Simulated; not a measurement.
# YNb6Sn6, PBE: a self-consistent calculation at fixed positions

Program: an electronic-structure code (development build), plane waves with its own PAW datasets. The cell is disordered. It was generated, and needn't be a real material.

## Input

Lengths are in Å, energies in eV and positions fractional. Keys for the starting density, mixing and convergence are left out.

```yaml
crystal:
  lattice:
    - [7.302009, -0.66431, 0.789856]
    - [-1.096561, 6.57762, -0.237575]
    - [-1.268597, 0.763421, 6.289092]
  atoms:
    - { symbol: "Y", position: [0.752677, 0.086558, 0.391713] }
    - { symbol: Nb, position: [0.152225, 0.92201, 0.863873] }
    - { symbol: Nb, position: [0.491894, 0.20934, 0.005467] }
    - { symbol: Nb, position: [0.469996, 0.576271, 0.694167] }
    - { symbol: Nb, position: [0.107666, 0.43509, 0.164001] }
    - { symbol: Nb, position: [0.84723, 0.150969, 0.871569] }
    - { symbol: Nb, position: [0.325437, 0.843347, 0.351597] }
    - { symbol: Sn, position: [0.787643, 0.552323, 0.967998] }
    - { symbol: Sn, position: [0.431659, 0.267894, 0.415627] }
    - { symbol: Sn, position: [0.592476, 0.647561, 0.251845] }
    - { symbol: Sn, position: [0.956367, 0.831586, 0.21754] }
    - { symbol: Sn, position: [0.129451, 0.281562, 0.591179] }
    - { symbol: Sn, position: [0.89207, 0.678664, 0.595534] }
kpoints:
  mp_grid: { grid: [3, 3, 3], shift: [0.0, 0.5, 0.5] }
magnetization:
  spin_polarized: false
scf:
  occupations: { method: fermi_dirac }
  lower_state_search: "off"
hamiltonian:
  pseudopotentials: { kind: paw }
  xc: pbe
basis:
  ecutwfc: 420
```

## Result

- Free energy: -67296.1850 eV per cell, -5176.6296 eV per atom (its zero depends on the PAW datasets)
- Energy extrapolated to zero smearing: -67295.9534 eV per cell
- Valence electrons: 173
- k-points at the start of the run: 14
- Spin: not polarised

Electrons near each atom are the smooth valence density's integral over a sphere (radii in Å: Y 1.40, Nb 1.40, Sn 1.40). The spheres may overlap, only waves up to 11 Å⁻¹ are summed, and the values aren't ionic charges.

| Atom | Electrons |
|---|---|
| Y 1 | 9.05 |
| Nb 2 | 11.24 |
| Nb 3 | 11.26 |
| Nb 4 | 11.23 |
| Nb 5 | 11.13 |
| Nb 6 | 11.21 |
| Nb 7 | 11.25 |
| Sn 8 | 12.75 |
| Sn 9 | 12.62 |
| Sn 10 | 12.56 |
| Sn 11 | 12.76 |
| Sn 12 | 12.54 |
| Sn 13 | 12.50 |

Long-wave Fourier components of the smooth valence density, as its integral over the cell times exp(-iG·r), in electrons:

| h k l | d, Å | Re | Im |
|---|---|---|---|
| 1 0 0 | 7.110 | 5.80 | 5.23 |
| 0 1 0 | 6.424 | -8.87 | 1.89 |
| 0 0 1 | 6.401 | -2.21 | -12.0 |
| 1 -1 0 | 5.487 | 19.8 | -16.3 |
| 1 0 -1 | 4.944 | 8.23 | 2.45 |
| 0 1 1 | 4.758 | 10.4 | -4.21 |
| 1 0 1 | 4.590 | 7.06 | 21.9 |
| 1 -1 -1 | 4.478 | -9.37 | -18.5 |
| 0 1 -1 | 4.339 | -10.2 | 0.98 |
| 1 1 0 | 4.271 | -0.95 | 2.43 |
| 1 -1 1 | 3.911 | -8.55 | -9.43 |
| 1 1 1 | 3.580 | 18.7 | 3.15 |
| 2 0 0 | 3.555 | 12.0 | 10.0 |
| 1 1 -1 | 3.527 | -2.58 | -13.8 |

This state isn't known to be the ground state.
